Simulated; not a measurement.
# Au4Er2Si4, PBE: a self-consistent calculation at fixed positions

Program: an electronic-structure code (development build), plane waves with its own PAW datasets. The cell is a slab in vacuum. It was generated, and needn't be a real material.

## Input

Lengths are in Å, energies in eV and positions fractional. Keys for the starting density, mixing and convergence are left out.

```yaml
crystal:
  lattice:
    - [4.21471, 0.0, 0.0]
    - [-0.063155, 4.291115, 0.0]
    - [0.0, 0.0, 19.914885]
  atoms:
    - { symbol: Au, position: [0.953958, 0.481825, 0.093347] }
    - { symbol: Au, position: [0.509794, 0.000421, 0.349563] }
    - { symbol: Au, position: [0.457373, 0.920563, 0.092622] }
    - { symbol: Au, position: [0.029652, 0.528806, 0.351355] }
    - { symbol: Er, position: [0.451343, 0.438229, 0.2177] }
    - { symbol: Er, position: [0.964625, 0.036669, 0.46936] }
    - { symbol: Si, position: [0.463851, 0.463568, 0.030132] }
    - { symbol: Si, position: [0.990941, 0.963378, 0.27651] }
    - { symbol: Si, position: [0.920188, 0.944974, 0.158383] }
    - { symbol: Si, position: [0.48576, 0.555709, 0.420765] }
kpoints:
  mp_grid: { grid: [4, 4, 1], shift: [0.5, 0.5, 0.0] }
magnetization:
  spin_polarized: false
scf:
  occupations: { method: fermi_dirac }
  lower_state_search: "off"
hamiltonian:
  pseudopotentials: { kind: paw }
  xc: pbe
basis:
  ecutwfc: 420
```

## Result

- Free energy: -79314.1763 eV per cell, -7931.4176 eV per atom (its zero depends on the PAW datasets)
- Energy extrapolated to zero smearing: -79313.5792 eV per cell
- Valence electrons: 136
- k-points at the start of the run: 8
- Spin: not polarised

Electrons near each atom are the smooth valence density's integral over a sphere (radii in Å: Au 1.40, Er 1.40, Si 1.40). The spheres may overlap, only waves up to 11 Å⁻¹ are summed, and the values aren't ionic charges.

| Atom | Electrons |
|---|---|
| Au 1 | 18.13 |
| Au 2 | 18.08 |
| Au 3 | 18.14 |
| Au 4 | 18.10 |
| Er 5 | 19.97 |
| Er 6 | 19.96 |
| Si 7 | 3.45 |
| Si 8 | 3.57 |
| Si 9 | 3.73 |
| Si 10 | 3.53 |

Long-wave Fourier components of the smooth valence density, as the integral over the cell of the density times exp(-iG·r), in electrons:

| h k l | d, Å | Re | Im |
|---|---|---|---|
| 0 0 1 | 19.915 | -5.86 | -86.2 |
| 0 0 2 | 9.957 | 3.78 | 0.54 |
| 0 0 3 | 6.638 | -0.91 | -41.5 |
| 0 0 4 | 4.979 | -20.4 | -13.5 |
| 0 1 0 | 4.291 | -0.73 | -1.07 |
| 1 0 0 | 4.214 | -0.27 | -2.45 |
| 0 1 1 | 4.195 | -21.3 | 15.4 |
| 0 1 -1 | 4.195 | -19.6 | -6.12 |
| 1 0 1 | 4.123 | -24.0 | 7.72 |
| 1 0 -1 | 4.123 | -14.3 | -14.1 |
| 0 0 5 | 3.983 | -20.9 | -3.02 |
| 0 1 2 | 3.941 | 24.4 | 15.2 |
| 0 1 -2 | 3.941 | 22.3 | -9.28 |
| 1 0 2 | 3.881 | 24.1 | 18.4 |

This state isn't known to be the ground state. Spin polarisation was switched off, and a magnetic state may lie much lower.
